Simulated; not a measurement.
# BaAu2, r2SCAN: a self-consistent calculation at fixed positions

Program: an electronic-structure code (development build), plane waves with its own PAW datasets. The cell matches entry 1510358 of the Crystallography Open Database, at 1.007 times its volume per atom.

## Input

Lengths are in Å, energies in eV and positions fractional. Keys for the starting density, mixing and convergence are left out.

```yaml
crystal:
  lattice:
    - [4.815794, 0.0, 0.0]
    - [-2.407897, 4.170604, 0.0]
    - [0.0, 0.0, 4.129113]
  atoms:
    - { symbol: Ba, position: [0.0, 0.0, 0.0] }
    - { symbol: Au, position: [0.3333, 0.6667, 0.5] }
    - { symbol: Au, position: [0.6666, 0.3333, 0.5] }
kpoints:
  mp_grid: { grid: [4, 4, 4], shift: [0.0, 0.0, 0.0] }
magnetization:
  spin_polarized: false
scf:
  occupations: { method: fermi_dirac, width: 0.0851 }
  lower_state_search: "off"
hamiltonian:
  pseudopotentials: { kind: paw }
  xc: r2scan
basis:
  ecutwfc: 500
```

## Result

- Free energy: -32293.8958 eV per cell, -10764.6319 eV per atom (its zero depends on the PAW datasets)
- Energy extrapolated to zero smearing: -32293.8850 eV per cell
- Valence electrons: 48
- k-points at the start of the run: 21
- Spin: not polarised

Electrons near each atom are the smooth valence density's integral over a sphere (radii in Å: Ba 1.40, Au 1.40). The spheres may overlap, only waves up to 11 Å⁻¹ are summed, and the values aren't ionic charges.

| Atom | Electrons |
|---|---|
| Ba 1 | 7.35 |
| Au 2 | 17.90 |
| Au 3 | 17.90 |

Long-wave Fourier components of the smooth valence density, as its integral over the cell times exp(-iG·r), in electrons:

| h k l | d, Å | Re | Im |
|---|---|---|---|
| 0 1 0 | 4.171 | -9.29 | 0.00 |
| 1 0 0 | 4.171 | -9.30 | 0.00 |
| 1 -1 0 | 4.171 | -9.30 | 0.00 |
| 0 0 1 | 4.129 | -23.9 | 0.00 |
| 0 1 1 | 2.934 | 14.8 | 0.00 |
| 0 1 -1 | 2.934 | 14.8 | 0.00 |
| 1 0 1 | 2.934 | 14.8 | 0.00 |
| 1 0 -1 | 2.934 | 14.8 | 0.00 |
| 1 -1 1 | 2.934 | 14.8 | 0.00 |
| 1 -1 -1 | 2.934 | 14.8 | 0.00 |
| 1 1 0 | 2.408 | 20.6 | 0.01 |
| 1 -2 0 | 2.408 | 20.6 | 0.01 |
| 2 -1 0 | 2.408 | 20.6 | 0.01 |
| 0 2 0 | 2.085 | -6.43 | 0.00 |

This state isn't known to be the ground state.
